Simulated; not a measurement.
# Ga2CdSe4, a composed functional: a self-consistent calculation at fixed positions

Program: an electronic-structure code (development build), plane waves with its own PAW datasets. The cell is a known structure type with other elements put in, at an estimated volume. It was generated, and needn't be a real material.

## Input

Lengths are in Å, energies in eV and positions fractional. Keys for the starting density, mixing and convergence are left out.

```yaml
crystal:
  lattice:
    - [0.0, 5.770185, 0.0]
    - [5.770185, 0.0, 0.0]
    - [2.885093, 2.885093, -5.212415]
  atoms:
    - { symbol: Ga, position: [0.5, 0.5, 0.0] }
    - { symbol: Ga, position: [0.75, 0.25, 0.5] }
    - { symbol: Cd, position: [0.0, 0.0, 0.0] }
    - { symbol: Se, position: [0.4, 0.41, 0.72] }
    - { symbol: Se, position: [0.59, 0.12, 0.28] }
    - { symbol: Se, position: [0.88, 0.87, 0.72] }
    - { symbol: Se, position: [0.13, 0.6, 0.28] }
kpoints:
  mp_grid: { grid: [2, 2, 2], shift: [0, 0, 0] }
magnetization:
  spin_polarized: false
scf:
  occupations: { method: fermi_dirac, width: 0.07 }
hamiltonian:
  pseudopotentials: { kind: paw }
  xc:
    exchange: pbe
    correlation: pbe
    exx: { coeff: 0.496, omega: 0.229 }
basis:
  ecutwfc: 420
```

## Result

The hybrid ran on the mesh above. Its free energy and density were then corrected to a 4×4×4 mesh, by adding the change that a PBE run showed between the two meshes.

- Free energy: -37723.6427 eV per cell, -5389.0918 eV per atom (its zero depends on the PAW datasets)
- Valence electrons: 110
- k-points at the start of the run: 4
- Spin: not polarised

Electrons near each atom are the smooth valence density's integral over a sphere (radii in Å: Ga 1.40, Cd 1.40, Se 1.40). The spheres may overlap, only waves up to 11 Å⁻¹ are summed, and the values aren't ionic charges.

| Atom | Electrons |
|---|---|
| Ga 1 | 12.12 |
| Ga 2 | 12.20 |
| Cd 3 | 18.80 |
| Se 4 | 15.16 |
| Se 5 | 15.16 |
| Se 6 | 15.16 |
| Se 7 | 15.16 |

Long-wave Fourier components of the smooth valence density, as its integral over the cell times exp(-iG·r), in electrons:

| h k l | d, Å | Re | Im |
|---|---|---|---|
| 0 0 1 | 5.212 | 6.71 | 0.00 |
| 0 1 0 | 5.048 | 2.66 | -9.68 |
| 0 1 1 | 5.048 | 2.66 | 9.68 |
| 1 0 0 | 5.048 | 2.66 | 9.68 |
| 1 0 1 | 5.048 | 2.66 | -9.68 |
| 1 -1 0 | 4.080 | 16.1 | 0.00 |
| 1 1 1 | 4.080 | 16.1 | 0.00 |
| 1 1 0 | 3.213 | 32.7 | 44.4 |
| 1 1 2 | 3.213 | 32.7 | -44.4 |
| 1 -1 1 | 3.213 | 32.7 | 44.4 |
| 1 -1 -1 | 3.213 | 32.7 | -44.4 |
| 0 1 2 | 2.977 | 8.03 | -9.49 |
| 0 1 -1 | 2.977 | 8.03 | 9.49 |
| 1 0 2 | 2.977 | 8.03 | 9.49 |

This state isn't known to be the ground state.
